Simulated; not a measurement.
# O8Mo2Bi2, PBE: a self-consistent calculation at fixed positions

Program: an electronic-structure code (development build), plane waves with its own PAW datasets. The cell is disordered. It was generated, and needn't be a real material.

## Input

Lengths are in Å, energies in eV and positions fractional. Keys for the starting density, mixing and convergence are left out.

```yaml
crystal:
  lattice:
    - [4.784004, 0.38152, 0.160797]
    - [0.325618, 5.54003, -0.854175]
    - [-0.647264, 0.053982, 6.643576]
  atoms:
    - { symbol: O, position: [0.964515, 0.746339, 0.626542] }
    - { symbol: O, position: [0.641225, 0.245359, 0.56161] }
    - { symbol: O, position: [0.676522, 0.532739, 0.038757] }
    - { symbol: O, position: [0.878409, 0.044577, 0.813762] }
    - { symbol: Mo, position: [0.119809, 0.053909, 0.422801] }
    - { symbol: Mo, position: [0.377666, 0.941078, 0.98681] }
    - { symbol: Bi, position: [0.36082, 0.508756, 0.32003] }
    - { symbol: Bi, position: [0.254463, 0.423521, 0.801207] }
    - { symbol: O, position: [0.701938, 0.814601, 0.363091] }
    - { symbol: O, position: [0.870185, 0.462465, 0.342322] }
    - { symbol: O, position: [0.756568, 0.193773, 0.151818] }
    - { symbol: O, position: [0.903871, 0.792138, 0.027919] }
kpoints:
  mp_grid: { grid: [4, 3, 3], shift: [0.5, 0.5, 0.0] }
magnetization:
  spin_polarized: false
scf:
  occupations: { method: fermi_dirac }
  lower_state_search: "off"
hamiltonian:
  pseudopotentials: { kind: paw }
  xc: pbe
basis:
  ecutwfc: 420
```

## Result

- Free energy: -39214.6316 eV per cell, -3267.8860 eV per atom (its zero depends on the PAW datasets)
- Energy extrapolated to zero smearing: -39214.4339 eV per cell
- Valence electrons: 106
- k-points at the start of the run: 18
- Spin: not polarised

Electrons near each atom are the smooth valence density's integral over a sphere (radii in Å: O 0.95, Mo 1.40, Bi 1.40). The spheres may overlap, only waves up to 11 Å⁻¹ are summed, and the values aren't ionic charges.

| Atom | Electrons |
|---|---|
| O 1 | 5.29 |
| O 2 | 5.36 |
| O 3 | 5.34 |
| O 4 | 5.23 |
| Mo 5 | 11.96 |
| Mo 6 | 11.97 |
| Bi 7 | 12.61 |
| Bi 8 | 12.61 |
| O 9 | 5.30 |
| O 10 | 5.37 |
| O 11 | 5.31 |
| O 12 | 5.29 |

Long-wave Fourier components of the smooth valence density, as its integral over the cell times exp(-iG·r), in electrons:

| h k l | d, Å | Re | Im |
|---|---|---|---|
| 0 0 1 | 6.594 | 0.46 | -8.66 |
| 0 1 0 | 5.510 | -1.12 | -1.11 |
| 1 0 0 | 4.756 | 2.53 | -3.24 |
| 0 1 -1 | 4.559 | 0.52 | 2.72 |
| 0 1 1 | 3.960 | 5.60 | 9.39 |
| 1 0 -1 | 3.940 | -15.0 | -4.14 |
| 1 1 0 | 3.842 | 6.58 | 7.02 |
| 1 0 1 | 3.779 | -1.33 | 6.09 |
| 1 1 -1 | 3.533 | 8.17 | 1.38 |
| 1 -1 0 | 3.399 | 10.8 | 0.10 |
| 0 0 2 | 3.297 | 4.84 | 16.0 |
| 1 1 1 | 3.141 | -17.0 | -8.19 |
| 1 -1 1 | 3.093 | -8.49 | -0.13 |
| 0 1 -2 | 3.025 | 16.4 | 9.54 |

This state isn't known to be the ground state.
